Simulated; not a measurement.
# Co3ZnN, PBEsol: a self-consistent calculation at fixed positions

Program: an electronic-structure code (development build), plane waves with its own PAW datasets. The cell is a known structure type with other elements put in, at an estimated volume. It was generated, and needn't be a real material.

## Input

Lengths are in Å, energies in eV and positions fractional. Keys for the starting density, mixing and convergence are left out.

```yaml
crystal:
  lattice:
    - [3.70935713, 0.0, 0.0]
    - [0.0, 3.70935713, 0.0]
    - [0.0, 0.0, 3.70935713]
  atoms:
    - { symbol: Co, position: [0.0, 0.5, 0.5], spin: 3, spin_axis: [0.0, 0.0, 1.0] }
    - { symbol: Co, position: [0.5, 0.0, 0.5], spin: 3, spin_axis: [0.0, 0.0, 1.0] }
    - { symbol: Co, position: [0.5, 0.5, 0.0], spin: 3, spin_axis: [0.0, 0.0, 1.0] }
    - { symbol: Zn, position: [0.0, 0.0, 0.0] }
    - { symbol: "N", position: [0.5, 0.5, 0.5] }
kpoints:
  mp_grid: { grid: [5, 5, 5], shift: [0.5, 0.5, 0.5] }
magnetization:
  noncollinear: true
  spin_orbit: false
scf:
  occupations: { method: gaussian, width: 0.1038 }
hamiltonian:
  pseudopotentials: { kind: paw }
  xc: pbesol
basis:
  ecutwfc: 420
```

## Result

- Free energy: -18939.2354 eV per cell, -3787.8471 eV per atom (its zero depends on the PAW datasets)
- Energy extrapolated to zero smearing: -18939.2219 eV per cell
- Valence electrons: 68
- k-points at the start of the run: 10
- Spin: spinor wavefunctions
- Total spin moment of the cell: about (0.0, 0.0, 2.8) μB

Electrons near each atom are the smooth valence density's integral over a sphere (radii in Å: Co 1.39, Zn 1.40, N 1.02). The spheres may overlap, only waves up to 11 Å⁻¹ are summed, and the values aren't ionic charges. The spin moments are the program's own, under a smooth weight round each atom that overlaps its neighbours', so an atom can show some of a neighbour's spin and they needn't add up to the total.

| Atom | Electrons | Spin moment (x, y, z), μB |
|---|---|---|
| Co 1 | 17.48 | 0.00, 0.00, 0.91 |
| Co 2 | 17.48 | 0.00, 0.00, 0.91 |
| Co 3 | 17.48 | 0.00, 0.00, 0.91 |
| Zn 4 | 11.54 | 0.00, 0.00, -0.03 |
| N 5 | 5.31 | 0.00, 0.00, 0.36 |

Long-wave Fourier components of the smooth valence density, as its integral over the cell times exp(-iG·r), in electrons:

| h k l | d, Å | Re | Im |
|---|---|---|---|
| 0 0 1 | 3.709 | -8.18 | 0.00 |
| 0 1 0 | 3.709 | -8.18 | 0.00 |
| 1 0 0 | 3.709 | -8.18 | 0.00 |
| 0 1 1 | 2.623 | -1.04 | 0.00 |
| 0 1 -1 | 2.623 | -1.04 | 0.00 |
| 1 0 1 | 2.623 | -1.04 | 0.00 |
| 1 0 -1 | 2.623 | -1.04 | 0.00 |
| 1 1 0 | 2.623 | -1.04 | 0.00 |
| 1 -1 0 | 2.623 | -1.04 | 0.00 |
| 1 1 1 | 2.142 | 34.7 | 0.00 |
| 1 1 -1 | 2.142 | 34.7 | 0.00 |
| 1 -1 1 | 2.142 | 34.7 | 0.00 |
| 1 -1 -1 | 2.142 | 34.7 | 0.00 |
| 0 0 2 | 1.855 | 34.5 | 0.00 |

This state isn't known to be the ground state.
